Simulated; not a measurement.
# PbMnO3, PBE0: a self-consistent calculation at fixed positions

Program: an electronic-structure code (development build), plane waves with its own PAW datasets. The cell is a known structure type with other elements put in, at an estimated volume. It was generated, and needn't be a real material.

## Input

Lengths are in Å, energies in eV and positions fractional. Keys for the starting density, mixing and convergence are left out.

```yaml
crystal:
  lattice:
    - [3.97000504, 0.0, 0.0]
    - [0.0, 3.97000504, 0.0]
    - [0.0, 0.0, 4.10563878]
  atoms:
    - { symbol: Pb, position: [0.0, 0.0, 0.0] }
    - { symbol: Mn, position: [0.5, 0.5, 0.5284], spin: 4.5 }
    - { symbol: O, position: [0.5, 0.5, 0.084] }
    - { symbol: O, position: [0.5, 0.0, 0.582] }
    - { symbol: O, position: [0.0, 0.5, 0.582] }
kpoints:
  mp_grid: { grid: [3, 3, 3], shift: [0, 0, 0] }
magnetization:
  spin_polarized: true
scf:
  occupations: { method: fermi_dirac }
hamiltonian:
  pseudopotentials: { kind: paw }
  xc: pbe0
basis:
  ecutwfc: 420
```

## Result

The hybrid ran on the mesh above. Its free energy and density were then corrected to a 5×5×5 mesh, by adding the change that a PBE run showed between the two meshes.

- Free energy: -17505.5577 eV per cell, -3501.1115 eV per atom (its zero depends on the PAW datasets)
- Valence electrons: 47
- k-points at the start of the run: 6
- Spin: collinear
- Total spin moment of the cell: about 3.0 μB

Electrons near each atom are the smooth valence density's integral over a sphere (radii in Å: Pb 1.40, Mn 1.40, O 0.95). The spheres may overlap, only waves up to 11 Å⁻¹ are summed, and the values aren't ionic charges. The spin moments are the program's own, from other spheres that don't overlap.

| Atom | Electrons | Spin moment, μB |
|---|---|---|
| Pb 1 | 11.72 | -0.02 |
| Mn 2 | 14.92 | 2.84 |
| O 3 | 5.64 | -0.08 |
| O 4 | 5.64 | -0.10 |
| O 5 | 5.64 | -0.10 |

Long-wave Fourier components of the smooth valence density, as the integral over the cell of the density times exp(-iG·r), in electrons:

| h k l | d, Å | Re | Im |
|---|---|---|---|
| 0 0 1 | 4.106 | -6.59 | 4.53 |
| 0 1 0 | 3.970 | -7.36 | 0.00 |
| 1 0 0 | 3.970 | -7.36 | 0.00 |
| 0 1 1 | 2.854 | 13.0 | 0.48 |
| 0 1 -1 | 2.854 | 13.0 | -0.48 |
| 1 0 1 | 2.854 | 13.0 | 0.48 |
| 1 0 -1 | 2.854 | 13.0 | -0.48 |
| 1 1 0 | 2.807 | 12.3 | 0.00 |
| 1 -1 0 | 2.807 | 12.3 | 0.00 |
| 1 1 1 | 2.317 | 6.52 | -3.96 |
| 1 1 -1 | 2.317 | 6.52 | 3.96 |
| 1 -1 1 | 2.317 | 6.52 | -3.96 |
| 1 -1 -1 | 2.317 | 6.52 | 3.96 |
| 0 0 2 | 2.053 | 16.4 | -10.8 |

This state isn't known to be the ground state. The atoms' spin moments are those before the correction to the finer mesh.
